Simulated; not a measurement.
# TlBiS2, r2SCAN: a self-consistent calculation at fixed positions

Program: an electronic-structure code (development build), plane waves with its own PAW datasets. The cell is a known structure type with other elements put in, at an estimated volume, with no exact symmetry. It was generated, and needn't be a real material.

## Input

Lengths are in Å, energies in eV and positions fractional. Keys for the starting density, mixing and convergence are left out.

```yaml
crystal:
  lattice:
    - [2.04542441, 3.38817061, -0.04390561]
    - [-1.93799489, 3.32614547, -0.07341151]
    - [0.01660595, -2.35843023, 6.94261874]
  atoms:
    - { symbol: Tl, position: [0.491855, 0.50067, 0.493068] }
    - { symbol: Bi, position: [0.017082, 0.012961, 0.009709] }
    - { symbol: S, position: [0.261557, 0.271236, 0.777671] }
    - { symbol: S, position: [0.724512, 0.752794, 0.197887] }
kpoints:
  mp_grid: { grid: [5, 5, 3], shift: [0.0, 0.0, 0.0] }
magnetization:
  spin_polarized: false
scf:
  occupations: { method: fermi_dirac }
  lower_state_search: "off"
hamiltonian:
  pseudopotentials: { kind: paw }
  xc: r2scan
basis:
  ecutwfc: 500
```

## Result

- Free energy: -25682.4726 eV per cell, -6420.6182 eV per atom (its zero depends on the PAW datasets)
- Energy extrapolated to zero smearing: -25682.4721 eV per cell
- Valence electrons: 40
- k-points at the start of the run: 38
- Spin: not polarised

Electrons near each atom are the smooth valence density's integral over a sphere (radii in Å: Tl 1.40, Bi 1.40, S 1.32). The spheres may overlap, only waves up to 11 Å⁻¹ are summed, and the values aren't ionic charges.

| Atom | Electrons |
|---|---|
| Tl 1 | 11.24 |
| Bi 2 | 12.80 |
| S 3 | 5.35 |
| S 4 | 5.47 |

Long-wave Fourier components of the smooth valence density, as the integral over the cell of the density times exp(-iG·r), in electrons:

| h k l | d, Å | Re | Im |
|---|---|---|---|
| 0 0 1 | 6.900 | 4.16 | -1.04 |
| 0 0 2 | 3.450 | 11.1 | -1.24 |
| 1 0 0 | 3.423 | 0.21 | -1.36 |
| 1 1 -1 | 3.330 | 0.43 | -1.08 |
| 0 1 0 | 3.316 | 0.59 | -0.63 |
| 1 0 -1 | 3.297 | 10.1 | -0.14 |
| 0 1 -1 | 3.240 | 10.1 | 0.35 |
| 1 1 0 | 3.159 | 9.75 | -1.02 |
| 1 0 1 | 2.878 | 18.6 | -0.03 |
| 1 1 -2 | 2.861 | 18.6 | -1.64 |
| 0 1 1 | 2.788 | 18.0 | -0.76 |
| 1 0 -2 | 2.667 | -0.76 | 0.50 |
| 0 1 -2 | 2.658 | -0.92 | 1.25 |
| 1 1 1 | 2.562 | -0.97 | -2.22 |

This state isn't known to be the ground state.
